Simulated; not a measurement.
# CoSiSc2S4, PBE: a self-consistent calculation at fixed positions

Program: an electronic-structure code (development build), plane waves with its own PAW datasets. The cell is disordered. It was generated, and needn't be a real material.

## Input

Lengths are in Å, energies in eV and positions fractional. Keys for the starting density, mixing and convergence are left out.

```yaml
crystal:
  lattice:
    - [5.810817, 0.466485, -0.047722]
    - [0.666427, 5.938216, -0.379093]
    - [0.035988, -0.266169, 5.048623]
  atoms:
    - { symbol: Co, position: [0.935827, 0.928117, 0.325846] }
    - { symbol: Si, position: [0.683709, 0.509395, 0.214168] }
    - { symbol: Sc, position: [0.666307, 0.835636, 0.811444] }
    - { symbol: Sc, position: [0.448272, 0.363667, 0.667866] }
    - { symbol: S, position: [0.919136, 0.214292, 0.863522] }
    - { symbol: S, position: [0.170024, 0.813197, 0.867471] }
    - { symbol: S, position: [0.231472, 0.301175, 0.162083] }
    - { symbol: S, position: [0.392725, 0.912854, 0.313855] }
kpoints:
  mp_grid: { grid: [3, 3, 4], shift: [0.0, 0.0, 0.5] }
magnetization:
  spin_polarized: false
scf:
  occupations: { method: fermi_dirac }
  lower_state_search: "off"
hamiltonian:
  pseudopotentials: { kind: paw }
  xc: pbe
basis:
  ecutwfc: 420
```

## Result

- Free energy: -13641.1810 eV per cell, -1705.1476 eV per atom (its zero depends on the PAW datasets)
- Energy extrapolated to zero smearing: -13641.0284 eV per cell
- Valence electrons: 67
- k-points at the start of the run: 18
- Spin: not polarised

Electrons near each atom are the smooth valence density's integral over a sphere (radii in Å: Co 1.39, Si 1.40, Sc 1.40, S 1.32). The spheres may overlap, only waves up to 11 Å⁻¹ are summed, and the values aren't ionic charges.

| Atom | Electrons |
|---|---|
| Co 1 | 15.98 |
| Si 2 | 2.91 |
| Sc 3 | 9.32 |
| Sc 4 | 9.28 |
| S 5 | 5.18 |
| S 6 | 5.17 |
| S 7 | 5.15 |
| S 8 | 5.14 |

Long-wave Fourier components of the smooth valence density, as its integral over the cell times exp(-iG·r), in electrons:

| h k l | d, Å | Re | Im |
|---|---|---|---|
| 0 1 0 | 5.838 | 15.3 | 5.65 |
| 1 0 0 | 5.722 | 3.28 | 3.99 |
| 0 0 1 | 5.022 | -0.86 | -1.66 |
| 1 1 0 | 4.544 | 6.81 | 11.0 |
| 0 1 -1 | 4.046 | -6.17 | 10.3 |
| 1 0 1 | 3.807 | -1.04 | -14.9 |
| 1 -1 0 | 3.744 | 21.0 | 2.18 |
| 1 0 -1 | 3.743 | 1.97 | 13.7 |
| 0 1 1 | 3.606 | 0.82 | -10.3 |
| 1 1 -1 | 3.506 | -6.95 | -3.24 |
| 1 1 1 | 3.248 | -3.77 | -12.4 |
| 1 -1 1 | 3.132 | -10.1 | -0.86 |
| 0 2 0 | 2.919 | 0.00 | 25.4 |
| 1 -1 -1 | 2.886 | -2.98 | 9.99 |

This state isn't known to be the ground state.
